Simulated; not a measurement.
# Sr4Cd2Sn2, PBE: a self-consistent calculation at fixed positions

Program: an electronic-structure code (development build), plane waves with its own PAW datasets. The cell is a known structure type with other elements put in, at an estimated volume. It was generated, and needn't be a real material.

## Input

Lengths are in Å, energies in eV and positions fractional. Keys for the starting density, mixing and convergence are left out.

```yaml
crystal:
  lattice:
    - [5.275497, 0.0, 0.0]
    - [-2.637748, 4.568718, 0.0]
    - [0.0, 0.0, 10.689488]
  atoms:
    - { symbol: Sr, position: [0.3333, 0.6667, 0.4184] }
    - { symbol: Sr, position: [0.6666, 0.3333, 0.9184] }
    - { symbol: Sr, position: [0.3333, 0.6667, 0.0816] }
    - { symbol: Sr, position: [0.6667, 0.3334, 0.5816] }
    - { symbol: Cd, position: [0.0, 0.0, 0.25] }
    - { symbol: Cd, position: [0.0, 0.0, 0.75] }
    - { symbol: Sn, position: [0.3333, 0.6667, 0.75] }
    - { symbol: Sn, position: [0.6666, 0.3333, 0.25] }
kpoints:
  mp_grid: { grid: [4, 4, 2], shift: [0.0, 0.0, 0.5] }
magnetization:
  spin_polarized: false
scf:
  occupations: { method: fermi_dirac, width: 0.0534 }
  lower_state_search: "off"
hamiltonian:
  pseudopotentials: { kind: paw }
  xc: pbe
basis:
  ecutwfc: 420
```

## Result

- Free energy: -42736.4456 eV per cell, -5342.0557 eV per atom (its zero depends on the PAW datasets)
- Energy extrapolated to zero smearing: -42736.4048 eV per cell
- Valence electrons: 108
- k-points at the start of the run: 16
- Spin: not polarised

Electrons near each atom are the smooth valence density's integral over a sphere (radii in Å: Sr 1.40, Cd 1.40, Sn 1.40). The spheres may overlap, only waves up to 11 Å⁻¹ are summed, and the values aren't ionic charges.

| Atom | Electrons |
|---|---|
| Sr 1 | 8.06 |
| Sr 2 | 8.06 |
| Sr 3 | 8.06 |
| Sr 4 | 8.06 |
| Cd 5 | 18.71 |
| Cd 6 | 18.71 |
| Sn 7 | 12.27 |
| Sn 8 | 12.27 |

Long-wave Fourier components of the smooth valence density, as its integral over the cell times exp(-iG·r), in electrons:

| h k l | d, Å | Re | Im |
|---|---|---|---|
| 0 0 2 | 5.345 | -42.7 | 0.00 |
| 0 1 0 | 4.569 | 9.07 | 0.00 |
| 1 0 0 | 4.569 | 9.07 | -0.01 |
| 1 -1 0 | 4.569 | 9.06 | -0.01 |
| 0 1 1 | 4.201 | -7.28 | 0.00 |
| 0 1 -1 | 4.201 | 7.29 | 0.00 |
| 1 0 1 | 4.201 | 7.28 | 0.00 |
| 1 0 -1 | 4.201 | -7.28 | -0.01 |
| 1 -1 1 | 4.201 | -7.28 | 0.00 |
| 1 -1 -1 | 4.201 | 7.28 | 0.00 |
| 0 1 2 | 3.473 | -25.7 | 0.00 |
| 0 1 -2 | 3.473 | -25.7 | 0.00 |
| 1 0 2 | 3.473 | -25.6 | 0.00 |
| 1 0 -2 | 3.473 | -25.6 | 0.00 |

This state isn't known to be the ground state.
